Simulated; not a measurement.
# O8Ni2Mn4, PBE +U: a self-consistent calculation at fixed positions

Program: an electronic-structure code (development build), plane waves with its own PAW datasets. The cell matches entry 1530384 of the Crystallography Open Database, at 0.965 times its volume per atom.

## Input

Lengths are in Å, energies in eV and positions fractional. Keys for the starting density, mixing and convergence are left out.

```yaml
crystal:
  lattice:
    - [0.0, 4.17516775, 4.17516775]
    - [4.17516775, 0.0, 4.17516775]
    - [4.17516775, 4.17516775, 0.0]
  atoms:
    - { symbol: O, position: [0.385, 0.385, 0.385] }
    - { symbol: O, position: [0.405, 0.865, 0.865] }
    - { symbol: O, position: [0.385, 0.385, 0.845] }
    - { symbol: O, position: [0.865, 0.405, 0.865] }
    - { symbol: O, position: [0.845, 0.385, 0.385] }
    - { symbol: O, position: [0.865, 0.865, 0.865] }
    - { symbol: O, position: [0.385, 0.845, 0.385] }
    - { symbol: O, position: [0.865, 0.865, 0.405] }
    - { symbol: Ni, position: [0.0, 0.0, 0.0], spin: -2.0 }
    - { symbol: Ni, position: [0.25, 0.25, 0.25], spin: -2.0 }
    - { symbol: Mn, position: [0.625, 0.625, 0.625], spin: 4.5 }
    - { symbol: Mn, position: [0.125, 0.625, 0.625], spin: 4.5 }
    - { symbol: Mn, position: [0.625, 0.625, 0.125], spin: 4.5 }
    - { symbol: Mn, position: [0.625, 0.125, 0.625], spin: 4.5 }
kpoints:
  mp_grid: { grid: [4, 4, 4], shift: [0.0, 0.0, 0.0] }
magnetization:
  spin_polarized: true
scf:
  occupations: { method: fermi_dirac, width: 0.0111 }
hamiltonian:
  pseudopotentials: { kind: paw }
  xc: pbe
  hubbard:
    projectors: all-electron-ortho-atomic
    sites:
      - { species: Mn, l: d, u_eff: 2.02 }
      - { species: Ni, l: d, u_eff: 3.11 }
basis:
  ecutwfc: 420
```

## Result

- Free energy: -31807.1086 eV per cell, -2271.9363 eV per atom (its zero depends on the PAW datasets)
- Energy extrapolated to zero smearing: -31807.1071 eV per cell
- Valence electrons: 144
- k-points at the start of the run: 36 (the crystal's symmetry wasn't imposed)
- Spin: collinear
- Total spin moment of the cell: about 12.0 μB

Electrons near each atom are the smooth valence density's integral over a sphere (radii in Å: O 0.95, Ni 1.38, Mn 1.40). The spheres may overlap, only waves up to 11 Å⁻¹ are summed, and the values aren't ionic charges. The spin moments are the program's own, from other spheres that don't overlap.

| Atom | Electrons | Spin moment, μB |
|---|---|---|
| O 1 | 5.72 | -0.07 |
| O 2 | 5.72 | -0.07 |
| O 3 | 5.72 | -0.07 |
| O 4 | 5.72 | -0.06 |
| O 5 | 5.72 | -0.07 |
| O 6 | 5.72 | -0.07 |
| O 7 | 5.72 | -0.06 |
| O 8 | 5.72 | -0.07 |
| Ni 9 | 17.77 | -1.45 |
| Ni 10 | 17.77 | -1.45 |
| Mn 11 | 14.98 | 3.39 |
| Mn 12 | 14.98 | 3.39 |
| Mn 13 | 14.98 | 3.39 |
| Mn 14 | 14.99 | 3.46 |

Long-wave Fourier components of the smooth valence density, as its integral over the cell times exp(-iG·r), in electrons:

| h k l | d, Å | Re | Im |
|---|---|---|---|
| 0 0 1 | 4.821 | -4.86 | 4.86 |
| 0 1 0 | 4.821 | -4.89 | 4.89 |
| 1 0 0 | 4.821 | -4.86 | 4.86 |
| 1 1 1 | 4.821 | -4.86 | -4.86 |
| 0 1 1 | 4.175 | 0.00 | 0.05 |
| 1 0 1 | 4.175 | 0.00 | -0.05 |
| 1 1 0 | 4.175 | 0.00 | 0.05 |
| 0 1 -1 | 2.952 | 27.2 | 0.00 |
| 1 0 -1 | 2.952 | 27.4 | 0.00 |
| 1 1 2 | 2.952 | 27.4 | 0.00 |
| 1 2 1 | 2.952 | 27.2 | 0.00 |
| 1 -1 0 | 2.952 | 27.2 | 0.00 |
| 2 1 1 | 2.952 | 27.4 | 0.00 |
| 0 1 2 | 2.518 | 24.6 | 24.6 |

This state isn't known to be the ground state.
